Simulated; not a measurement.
# Pb2O7N2F2, PBE: a self-consistent calculation at fixed positions

Program: an electronic-structure code (development build), plane waves with its own PAW datasets. The cell is strained, with displaced atoms. It was generated, and needn't be a real material.

## Input

Lengths are in Å, energies in eV and positions fractional. Keys for the starting density, mixing and convergence are left out.

```yaml
crystal:
  lattice:
    - [-5.098526, -0.016039, -0.057768]
    - [0.054836, 0.174067, 5.027454]
    - [0.050771, 7.848905, 2.780729]
  atoms:
    - { symbol: Pb, position: [0.008931, 0.126734, 0.746865] }
    - { symbol: Pb, position: [0.002798, 0.898605, 0.231436] }
    - { symbol: O, position: [0.496506, 0.290178, 0.752212] }
    - { symbol: O, position: [0.511266, 0.060742, 0.234925] }
    - { symbol: O, position: [0.297512, 0.672313, 0.624813] }
    - { symbol: O, position: [0.735628, 0.29927, 0.37467] }
    - { symbol: O, position: [0.706366, 0.681975, 0.625384] }
    - { symbol: O, position: [0.291268, 0.297683, 0.371327] }
    - { symbol: "N", position: [0.483841, 0.565246, 0.672898] }
    - { symbol: "N", position: [0.521149, 0.224023, 0.320727] }
    - { symbol: F, position: [0.730115, 0.787425, 0.991978] }
    - { symbol: F, position: [0.248166, 0.777627, 0.992243] }
    - { symbol: O, position: [0.990927, 0.289408, 0.994315] }
kpoints:
  mp_grid: { grid: [4, 4, 3], shift: [0.5, 0.5, 0.5] }
magnetization:
  spin_polarized: false
scf:
  occupations: { method: fermi_dirac }
  lower_state_search: "off"
hamiltonian:
  pseudopotentials: { kind: paw }
  xc: pbe
basis:
  ecutwfc: 420
```

## Result

- Free energy: -30153.5984 eV per cell, -2319.5076 eV per atom (its zero depends on the PAW datasets)
- Energy extrapolated to zero smearing: -30153.4033 eV per cell
- Valence electrons: 94
- k-points at the start of the run: 24
- Spin: not polarised

Electrons near each atom are the smooth valence density's integral over a sphere (radii in Å: Pb 1.40, O 0.95, N 1.02, F 0.96). The spheres may overlap, only waves up to 11 Å⁻¹ are summed, and the values aren't ionic charges.

| Atom | Electrons |
|---|---|
| Pb 1 | 11.70 |
| Pb 2 | 11.76 |
| O 3 | 5.87 |
| O 4 | 5.89 |
| O 5 | 6.35 |
| O 6 | 5.87 |
| O 7 | 5.93 |
| O 8 | 5.73 |
| N 9 | 7.23 |
| N 10 | 6.26 |
| F 11 | 6.53 |
| F 12 | 6.54 |
| O 13 | 5.33 |

Long-wave Fourier components of the smooth valence density, as its integral over the cell times exp(-iG·r), in electrons:

| h k l | d, Å | Re | Im |
|---|---|---|---|
| 0 0 1 | 7.748 | 1.11 | 0.80 |
| 1 0 0 | 5.098 | 2.42 | 0.11 |
| 0 1 1 | 4.873 | 6.99 | -2.71 |
| 0 1 0 | 4.680 | 9.48 | -3.92 |
| 1 0 -1 | 4.268 | 9.83 | 0.62 |
| 1 0 1 | 4.249 | 12.9 | -0.57 |
| 0 0 2 | 3.874 | -15.1 | -1.85 |
| 0 1 2 | 3.730 | 8.08 | 18.0 |
| 1 -1 -1 | 3.563 | 11.8 | -4.84 |
| 1 1 1 | 3.483 | 12.0 | 2.72 |
| 0 1 -1 | 3.481 | 11.4 | 18.7 |
| 1 -1 0 | 3.481 | 11.6 | -0.57 |
| 1 1 0 | 3.415 | 12.7 | 1.87 |
| 1 0 -2 | 3.092 | 1.71 | 0.61 |

This state isn't known to be the ground state.
